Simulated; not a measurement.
# SnHgK2Se3, BLYP: a self-consistent calculation at fixed positions

Program: an electronic-structure code (development build), plane waves with its own PAW datasets. The cell is a crystal's, with a point defect. It was generated, and needn't be a real material.

## Input

Lengths are in Å, energies in eV and positions fractional. Keys for the starting density, mixing and convergence are left out.

```yaml
crystal:
  lattice:
    - [-4.001279, 4.0011, 3.439958]
    - [4.012985, -3.99854, 3.450577]
    - [4.001378, 3.998639, -3.436987]
  atoms:
    - { symbol: Sn, position: [0.520899, 0.515998, 0.998852] }
    - { symbol: Hg, position: [0.020312, 0.96377, 0.990195] }
    - { symbol: K, position: [0.530605, 0.045222, 0.526736] }
    - { symbol: K, position: [0.06469, 0.538368, 0.511633] }
    - { symbol: Se, position: [0.38417, 0.088838, 0.958726] }
    - { symbol: Se, position: [0.882768, 0.865165, 0.312303] }
    - { symbol: Se, position: [0.146154, 0.410323, 0.073023] }
kpoints:
  mp_grid: { grid: [4, 4, 3], shift: [0.0, 0.5, 0.5] }
magnetization:
  spin_polarized: false
scf:
  occupations: { method: fermi_dirac }
  lower_state_search: "off"
hamiltonian:
  pseudopotentials: { kind: paw }
  xc: blyp
basis:
  ecutwfc: 420
```

## Result

- Free energy: -39410.0717 eV per cell, -5630.0102 eV per atom (its zero depends on the PAW datasets)
- Energy extrapolated to zero smearing: -39410.0628 eV per cell
- Valence electrons: 100
- k-points at the start of the run: 24
- Spin: not polarised

Electrons near each atom are the smooth valence density's integral over a sphere (radii in Å: Sn 1.40, Hg 1.40, K 1.40, Se 1.40). The spheres may overlap, only waves up to 11 Å⁻¹ are summed, and the values aren't ionic charges.

| Atom | Electrons |
|---|---|
| Sn 1 | 12.62 |
| Hg 2 | 18.82 |
| K 3 | 7.82 |
| K 4 | 7.86 |
| Se 5 | 15.40 |
| Se 6 | 15.28 |
| Se 7 | 15.20 |

Long-wave Fourier components of the smooth valence density, as its integral over the cell times exp(-iG·r), in electrons:

| h k l | d, Å | Re | Im |
|---|---|---|---|
| 0 0 1 | 5.662 | 35.6 | -12.9 |
| 1 -1 0 | 5.662 | 22.3 | -6.81 |
| 0 1 0 | 5.234 | 14.3 | 0.33 |
| 1 0 0 | 5.223 | 13.4 | -13.2 |
| 0 1 -1 | 5.219 | -5.72 | -13.9 |
| 1 0 -1 | 5.216 | -6.89 | -5.84 |
| 1 -1 -1 | 4.007 | 19.0 | 6.64 |
| 1 -1 1 | 4.000 | 34.6 | -18.4 |
| 1 1 -1 | 3.445 | -2.13 | -11.4 |
| 0 1 1 | 3.183 | 8.85 | -9.61 |
| 1 -2 0 | 3.182 | 6.91 | -39.7 |
| 1 0 1 | 3.179 | 4.59 | -30.6 |
| 1 -2 1 | 3.177 | -11.7 | -25.2 |
| 2 -1 -1 | 3.175 | -5.44 | 19.6 |

This state isn't known to be the ground state.
